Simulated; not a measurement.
# Pt4Si4Gd2, PBE +U: a self-consistent calculation at fixed positions

Program: an electronic-structure code (development build), plane waves with its own PAW datasets. The cell is strained, with displaced atoms. It was generated, and needn't be a real material.

## Input

Lengths are in Å, energies in eV and positions fractional. Keys for the starting density, mixing and convergence are left out.

```yaml
crystal:
  lattice:
    - [4.156061, -0.00883, -0.022641]
    - [-0.00883, 4.128671, -0.005698]
    - [-0.053113, -0.013367, 9.708459]
  atoms:
    - { symbol: Pt, position: [0.980849, 0.005194, 0.994956] }
    - { symbol: Pt, position: [0.501584, 0.504989, 0.995586] }
    - { symbol: Si, position: [0.987753, 0.009474, 0.490779] }
    - { symbol: Si, position: [0.497012, 0.489036, 0.491253] }
    - { symbol: Pt, position: [0.989521, 0.4956, 0.388506] }
    - { symbol: Pt, position: [0.481464, 0.993931, 0.625287] }
    - { symbol: Si, position: [0.007224, 0.520404, 0.1334] }
    - { symbol: Si, position: [0.489752, 0.000468, 0.884159] }
    - { symbol: Gd, position: [0.999543, 0.488819, 0.733498] }
    - { symbol: Gd, position: [0.52038, 0.975686, 0.258039] }
kpoints:
  mp_grid: { grid: [4, 4, 2], shift: [0.0, 0.0, 0.0] }
magnetization:
  spin_polarized: true
scf:
  occupations: { method: fermi_dirac, width: 0.0848 }
hamiltonian:
  pseudopotentials: { kind: paw }
  xc: pbe
  hubbard: { projectors: atomic, sites: [{ species: Gd, l: f, u_eff: 6.81 }] }
basis:
  ecutwfc: 420
```

## Result

- Free energy: -71309.0477 eV per cell, -7130.9048 eV per atom (its zero depends on the PAW datasets)
- Energy extrapolated to zero smearing: -71308.9982 eV per cell
- Valence electrons: 124
- k-points at the start of the run: 20
- Spin: collinear
- Total spin moment of the cell: about 14.5 μB

Electrons near each atom are the smooth valence density's integral over a sphere (radii in Å: Pt 1.40, Si 1.40, Gd 1.40). The spheres may overlap, only waves up to 11 Å⁻¹ are summed, and the values aren't ionic charges. The spin moments are the program's own, from other spheres that don't overlap.

| Atom | Electrons | Spin moment, μB |
|---|---|---|
| Pt 1 | 17.34 | 0.01 |
| Pt 2 | 17.34 | 0.01 |
| Si 3 | 4.12 | -0.01 |
| Si 4 | 4.09 | -0.01 |
| Pt 5 | 17.66 | -0.01 |
| Pt 6 | 17.38 | -0.01 |
| Si 7 | 3.80 | -0.01 |
| Si 8 | 4.20 | 0.00 |
| Gd 9 | 15.71 | 7.10 |
| Gd 10 | 15.75 | 7.08 |

Long-wave Fourier components of the smooth valence density, as its integral over the cell times exp(-iG·r), in electrons:

| h k l | d, Å | Re | Im |
|---|---|---|---|
| 0 0 1 | 9.708 | 4.34 | 1.38 |
| 0 0 2 | 4.854 | 8.70 | 0.59 |
| 1 0 0 | 4.156 | 0.04 | 2.70 |
| 0 1 0 | 4.129 | -0.08 | 1.20 |
| 1 0 -1 | 3.836 | -4.88 | -2.74 |
| 1 0 1 | 3.805 | 1.47 | 6.30 |
| 0 1 -1 | 3.803 | -0.78 | 4.59 |
| 0 1 1 | 3.796 | 3.91 | -3.99 |
| 0 0 3 | 3.236 | 37.8 | 0.52 |
| 1 0 -2 | 3.174 | 4.00 | -16.6 |
| 0 1 -2 | 3.149 | -2.40 | 15.5 |
| 0 1 2 | 3.141 | -1.17 | -17.8 |
| 1 0 2 | 3.140 | -0.58 | 17.0 |
| 1 -1 0 | 2.935 | -19.8 | 4.08 |

This state isn't known to be the ground state.
